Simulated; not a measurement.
# F3O3MoNa2, revPBE: a self-consistent calculation at fixed positions

Program: an electronic-structure code (development build), plane waves with its own PAW datasets. The cell is a crystal's, with a point defect. It was generated, and needn't be a real material.

## Input

Lengths are in Å, energies in eV and positions fractional. Keys for the starting density, mixing and convergence are left out.

```yaml
crystal:
  lattice:
    - [-0.042525, -3.282057, 4.743251]
    - [2.79422, -1.75629, -4.768896]
    - [5.985834, 0.038778, -0.026738]
  atoms:
    - { symbol: F, position: [0.816184, 0.907953, 0.703797] }
    - { symbol: F, position: [0.326008, 0.131157, 0.711803] }
    - { symbol: F, position: [0.086982, 0.506572, 0.697494] }
    - { symbol: O, position: [0.22375, 0.124146, 0.199148] }
    - { symbol: O, position: [0.691612, 0.948761, 0.176672] }
    - { symbol: O, position: [0.94618, 0.65169, 0.080948] }
    - { symbol: Mo, position: [0.994471, 0.043362, 0.02087] }
    - { symbol: Na, position: [0.752562, 0.411632, 0.832121] }
    - { symbol: Na, position: [0.505638, 0.955109, 0.53088] }
kpoints:
  mp_grid: { grid: [4, 4, 4], shift: [0.5, 0.5, 0.5] }
magnetization:
  spin_polarized: false
scf:
  occupations: { method: fermi_dirac }
  lower_state_search: "off"
hamiltonian:
  pseudopotentials: { kind: paw }
  xc: revpbe
basis:
  ecutwfc: 420
```

## Result

- Free energy: -12074.7217 eV per cell, -1341.6357 eV per atom (its zero depends on the PAW datasets)
- Energy extrapolated to zero smearing: -12074.6133 eV per cell
- Valence electrons: 71
- k-points at the start of the run: 32
- Spin: not polarised

Electrons near each atom are the smooth valence density's integral over a sphere (radii in Å: F 0.96, O 0.95, Mo 1.40, Na 1.40). The spheres may overlap, only waves up to 11 Å⁻¹ are summed, and the values aren't ionic charges.

| Atom | Electrons |
|---|---|
| F 1 | 6.65 |
| F 2 | 6.63 |
| F 3 | 6.74 |
| O 4 | 5.70 |
| O 5 | 5.80 |
| O 6 | 5.43 |
| Mo 7 | 13.87 |
| Na 8 | 8.92 |
| Na 9 | 8.39 |

Long-wave Fourier components of the smooth valence density, as its integral over the cell times exp(-iG·r), in electrons:

| h k l | d, Å | Re | Im |
|---|---|---|---|
| 0 0 1 | 4.989 | 10.1 | 12.8 |
| 1 -1 0 | 4.752 | 3.06 | -3.26 |
| 0 1 1 | 4.733 | 3.40 | -12.2 |
| 1 0 0 | 4.732 | 12.0 | 6.57 |
| 1 -1 -1 | 4.181 | 9.39 | 1.21 |
| 0 1 0 | 4.165 | 19.0 | -3.10 |
| 1 0 1 | 4.119 | 15.5 | 7.10 |
| 1 0 -1 | 3.005 | 18.5 | 5.22 |
| 1 -1 1 | 2.991 | 15.2 | -12.0 |
| 0 1 2 | 2.988 | 12.0 | -7.29 |
| 1 -2 -1 | 2.900 | 1.74 | -6.15 |
| 2 -1 0 | 2.884 | 3.80 | -2.61 |
| 1 1 1 | 2.870 | 12.0 | -5.41 |
| 1 -1 -2 | 2.578 | -7.57 | 7.43 |

This state isn't known to be the ground state.
